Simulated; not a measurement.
# Nb3Mn3Ge3, r2SCAN: a self-consistent calculation at fixed positions

Program: an electronic-structure code (development build), plane waves with its own PAW datasets. The cell matches entry 1008964 of the Crystallography Open Database, at 0.988 times its volume per atom.

## Input

Lengths are in Å, energies in eV and positions fractional. Keys for the starting density, mixing and convergence are left out.

```yaml
crystal:
  lattice:
    - [6.51438, 0.0, 0.0]
    - [-3.25719, 5.641623, 0.0]
    - [0.0, 0.0, 3.616776]
  atoms:
    - { symbol: Nb, position: [0.582, 0.0, 0.5] }
    - { symbol: Nb, position: [0.418, 0.418, 0.5] }
    - { symbol: Nb, position: [0.0, 0.582, 0.5] }
    - { symbol: Mn, position: [0.252, 0.0, 0.0] }
    - { symbol: Mn, position: [0.748, 0.748, 0.0] }
    - { symbol: Mn, position: [0.0, 0.252, 0.0] }
    - { symbol: Ge, position: [0.3333, 0.6667, 0.0] }
    - { symbol: Ge, position: [0.6667, 0.3333, 0.0] }
    - { symbol: Ge, position: [0.0, 0.0, 0.5] }
kpoints:
  mp_grid: { grid: [3, 3, 5], shift: [0.0, 0.0, 0.0] }
magnetization:
  spin_polarized: false
scf:
  occupations: { method: fermi_dirac }
  lower_state_search: "off"
hamiltonian:
  pseudopotentials: { kind: paw }
  xc: r2scan
basis:
  ecutwfc: 500
```

## Result

- Free energy: -38313.1756 eV per cell, -4257.0195 eV per atom (its zero depends on the PAW datasets)
- Energy extrapolated to zero smearing: -38313.0436 eV per cell
- Valence electrons: 126
- k-points at the start of the run: 12
- Spin: not polarised

Electrons near each atom are the smooth valence density's integral over a sphere (radii in Å: Nb 1.40, Mn 1.40, Ge 1.40). The spheres may overlap, only waves up to 11 Å⁻¹ are summed, and the values aren't ionic charges.

| Atom | Electrons |
|---|---|
| Nb 1 | 11.33 |
| Nb 2 | 11.33 |
| Nb 3 | 11.33 |
| Mn 4 | 14.85 |
| Mn 5 | 14.85 |
| Mn 6 | 14.85 |
| Ge 7 | 13.65 |
| Ge 8 | 13.65 |
| Ge 9 | 13.60 |

Long-wave Fourier components of the smooth valence density, as the integral over the cell of the density times exp(-iG·r), in electrons:

| h k l | d, Å | Re | Im |
|---|---|---|---|
| 0 1 0 | 5.642 | 5.23 | 0.00 |
| 1 0 0 | 5.642 | 5.23 | 0.00 |
| 1 -1 0 | 5.642 | 5.22 | 0.00 |
| 0 0 1 | 3.617 | 21.1 | 0.00 |
| 1 1 0 | 3.257 | 10.2 | -8.68 |
| 1 -2 0 | 3.257 | 10.2 | -8.68 |
| 2 -1 0 | 3.257 | 10.2 | 8.68 |
| 0 1 1 | 3.045 | -4.21 | 0.00 |
| 0 1 -1 | 3.045 | -4.21 | 0.00 |
| 1 0 1 | 3.045 | -4.21 | 0.00 |
| 1 0 -1 | 3.045 | -4.21 | 0.00 |
| 1 -1 1 | 3.045 | -4.22 | 0.00 |
| 1 -1 -1 | 3.045 | -4.22 | 0.00 |
| 0 2 0 | 2.821 | 2.65 | 0.00 |

This state isn't known to be the ground state. Spin polarisation was switched off, and a magnetic state may lie much lower.
